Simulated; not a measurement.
# Pb2O2C, PBE: a self-consistent calculation at fixed positions

Program: an electronic-structure code (development build), plane waves with its own PAW datasets. The cell is a known structure type with other elements put in, at an estimated volume. It was generated, and needn't be a real material.

## Input

Lengths are in Å, energies in eV and positions fractional. Keys for the starting density, mixing and convergence are left out.

```yaml
crystal:
  lattice:
    - [0.0, 3.650765, 0.0]
    - [3.650765, 0.0, 0.0]
    - [1.825383, 1.825383, -6.069047]
  atoms:
    - { symbol: Pb, position: [0.15, 0.15, 0.7] }
    - { symbol: Pb, position: [0.85, 0.85, 0.3] }
    - { symbol: O, position: [0.75, 0.25, 0.5] }
    - { symbol: O, position: [0.25, 0.75, 0.5] }
    - { symbol: C, position: [0.5, 0.5, 0.0] }
kpoints:
  mp_grid: { grid: [5, 5, 3], shift: [0.5, 0.5, 0.0] }
magnetization:
  spin_polarized: false
scf:
  occupations: { method: fermi_dirac }
  lower_state_search: "off"
hamiltonian:
  pseudopotentials: { kind: paw }
  xc: pbe
basis:
  ecutwfc: 420
```

## Result

- Free energy: -25190.3043 eV per cell, -5038.0609 eV per atom (its zero depends on the PAW datasets)
- Energy extrapolated to zero smearing: -25190.2491 eV per cell
- Valence electrons: 44
- k-points at the start of the run: 24
- Spin: not polarised

Electrons near each atom are the smooth valence density's integral over a sphere (radii in Å: Pb 1.40, O 0.95, C 1.06). The spheres may overlap, only waves up to 11 Å⁻¹ are summed, and the values aren't ionic charges.

| Atom | Electrons |
|---|---|
| Pb 1 | 12.13 |
| Pb 2 | 12.13 |
| O 3 | 5.76 |
| O 4 | 5.76 |
| C 5 | 3.01 |

Long-wave Fourier components of the smooth valence density, as its integral over the cell times exp(-iG·r), in electrons:

| h k l | d, Å | Re | Im |
|---|---|---|---|
| 0 0 1 | 6.069 | -14.9 | 0.00 |
| 0 1 0 | 3.496 | 7.58 | 0.00 |
| 0 1 1 | 3.496 | 7.58 | 0.00 |
| 1 0 0 | 3.496 | 7.58 | 0.00 |
| 1 0 1 | 3.496 | 7.58 | 0.00 |
| 0 0 2 | 3.034 | -1.04 | 0.00 |
| 0 1 2 | 2.711 | -14.6 | 0.00 |
| 0 1 -1 | 2.711 | -14.6 | 0.00 |
| 1 0 2 | 2.711 | -14.6 | 0.00 |
| 1 0 -1 | 2.711 | -14.6 | 0.00 |
| 1 1 1 | 2.582 | 6.32 | 0.00 |
| 1 -1 0 | 2.582 | 6.32 | 0.00 |
| 1 1 0 | 2.376 | 5.58 | 0.00 |
| 1 1 2 | 2.376 | 5.58 | 0.00 |

This state isn't known to be the ground state.
